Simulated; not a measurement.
# NiMn3N, a composed functional: a self-consistent calculation at fixed positions

Program: an electronic-structure code (development build), plane waves with its own PAW datasets. The cell is a known structure type with other elements put in, at an estimated volume. It was generated, and needn't be a real material.

## Input

Lengths are in Å, energies in eV and positions fractional. Keys for the starting density, mixing and convergence are left out.

```yaml
crystal:
  lattice:
    - [3.892381, 0.0, 0.0]
    - [0.0, 3.892381, 0.0]
    - [0.0, 0.0, 3.892381]
  atoms:
    - { symbol: Ni, position: [0.0, 0.0, 0.0], spin: 2.0 }
    - { symbol: Mn, position: [0.0, 0.5, 0.5], spin: -4.5 }
    - { symbol: Mn, position: [0.5, 0.0, 0.5], spin: 4.5 }
    - { symbol: Mn, position: [0.5, 0.5, 0.0], spin: -4.5 }
    - { symbol: "N", position: [0.5, 0.5, 0.5] }
kpoints:
  mp_grid: { grid: [5, 5, 5], shift: [0, 0, 0] }
magnetization:
  spin_polarized: true
scf:
  occupations: { method: fermi_dirac }
hamiltonian:
  pseudopotentials: { kind: paw }
  xc:
    exchange: pbe
    correlation: pbe
    exx: { coeff: 0.451, omega: 0.123 }
basis:
  ecutwfc: 420
```

## Result

- Free energy: -17915.9505 eV per cell, -3583.1901 eV per atom (its zero depends on the PAW datasets)
- Energy extrapolated to zero smearing: -17915.9380 eV per cell
- Valence electrons: 68
- k-points at the start of the run: 18
- Spin: collinear
- Total spin moment of the cell: about -4.7 μB

Electrons near each atom are the smooth valence density's integral over a sphere (radii in Å: Ni 1.38, Mn 1.40, N 1.02). The spheres may overlap, only waves up to 11 Å⁻¹ are summed, and the values aren't ionic charges. The spin moments are the program's own, from other spheres that don't overlap.

| Atom | Electrons | Spin moment, μB |
|---|---|---|
| Ni 1 | 17.62 | -0.91 |
| Mn 2 | 14.81 | -3.64 |
| Mn 3 | 14.84 | 3.66 |
| Mn 4 | 14.81 | -3.64 |
| N 5 | 5.34 | 0.07 |

Long-wave Fourier components of the smooth valence density, as its integral over the cell times exp(-iG·r), in electrons:

| h k l | d, Å | Re | Im |
|---|---|---|---|
| 0 0 1 | 3.892 | -0.66 | 0.00 |
| 0 1 0 | 3.892 | -0.59 | 0.00 |
| 1 0 0 | 3.892 | -0.66 | 0.00 |
| 0 1 1 | 2.752 | 6.48 | 0.00 |
| 0 1 -1 | 2.752 | 6.48 | 0.00 |
| 1 0 1 | 2.752 | 6.43 | 0.00 |
| 1 0 -1 | 2.752 | 6.43 | 0.00 |
| 1 1 0 | 2.752 | 6.48 | 0.00 |
| 1 -1 0 | 2.752 | 6.48 | 0.00 |
| 1 1 1 | 2.247 | 34.0 | 0.00 |
| 1 1 -1 | 2.247 | 34.0 | 0.00 |
| 1 -1 1 | 2.247 | 34.0 | 0.00 |
| 1 -1 -1 | 2.247 | 34.0 | 0.00 |
| 0 0 2 | 1.946 | 34.4 | 0.00 |

This state isn't known to be the ground state.
